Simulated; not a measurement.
# HfF6K2, a composed functional: a self-consistent calculation at fixed positions

Program: an electronic-structure code (development build), plane waves with its own PAW datasets. The cell is a known structure type with other elements put in, then strained and with its atoms displaced. It was generated, and needn't be a real material.

## Input

Lengths are in Å, energies in eV and positions fractional. Keys for the starting density, mixing and convergence are left out.

```yaml
crystal:
  lattice:
    - [6.267008, 0.232013, 0.0886]
    - [-2.932575, 5.097076, -0.093799]
    - [0.069548, -0.044866, 4.628071]
  atoms:
    - { symbol: Hf, position: [0.041715, 0.019143, 0.990415] }
    - { symbol: F, position: [0.15172, 0.822039, 0.21158] }
    - { symbol: F, position: [0.195284, 0.352943, 0.216316] }
    - { symbol: F, position: [0.718118, 0.905136, 0.201424] }
    - { symbol: F, position: [0.773522, 0.163368, 0.794425] }
    - { symbol: F, position: [0.342414, 0.132043, 0.802732] }
    - { symbol: F, position: [0.854059, 0.677023, 0.764928] }
    - { symbol: K, position: [0.326452, 0.63121, 0.702994] }
    - { symbol: K, position: [0.691005, 0.335695, 0.325328] }
kpoints:
  mp_grid: { grid: [3, 4, 4], shift: [0.0, 0.0, 0.5] }
magnetization:
  spin_polarized: false
scf:
  occupations: { method: fermi_dirac }
  lower_state_search: "off"
hamiltonian:
  pseudopotentials: { kind: paw }
  xc: { exchange: { rpw86: 0.66, rpbe: 0.34 }, correlation: lda }
basis:
  ecutwfc: 420
```

## Result

- Free energy: -23950.9774 eV per cell, -2661.2197 eV per atom (its zero depends on the PAW datasets)
- Energy extrapolated to zero smearing: -23950.9774 eV per cell
- Valence electrons: 86
- k-points at the start of the run: 24
- Spin: not polarised

Electrons near each atom are the smooth valence density's integral over a sphere (radii in Å: Hf 1.40, F 0.96, K 1.40). The spheres may overlap, only waves up to 11 Å⁻¹ are summed, and the values aren't ionic charges.

| Atom | Electrons |
|---|---|
| Hf 1 | 24.49 |
| F 2 | 6.77 |
| F 3 | 6.76 |
| F 4 | 6.75 |
| F 5 | 6.69 |
| F 6 | 6.81 |
| F 7 | 6.74 |
| K 8 | 7.81 |
| K 9 | 7.84 |

Long-wave Fourier components of the smooth valence density, as its integral over the cell times exp(-iG·r), in electrons:

| h k l | d, Å | Re | Im |
|---|---|---|---|
| 1 0 0 | 5.547 | 21.6 | -4.02 |
| 0 1 0 | 5.201 | 22.6 | -3.73 |
| 1 -1 0 | 5.187 | 17.2 | -4.22 |
| 0 0 1 | 4.626 | 25.4 | 1.73 |
| 1 0 1 | 3.581 | 20.1 | -8.43 |
| 1 0 -1 | 3.526 | 20.8 | -3.63 |
| 1 -1 1 | 3.515 | 24.1 | -2.71 |
| 0 1 -1 | 3.493 | 25.1 | -2.73 |
| 0 1 1 | 3.421 | 23.4 | -1.84 |
| 1 -1 -1 | 3.393 | 17.4 | -1.34 |
| 1 1 0 | 3.135 | 16.9 | 2.90 |
| 2 -1 0 | 3.126 | 16.7 | -13.2 |
| 1 -2 0 | 2.939 | 14.4 | -4.45 |
| 2 0 0 | 2.774 | -11.3 | -6.41 |

This state isn't known to be the ground state.
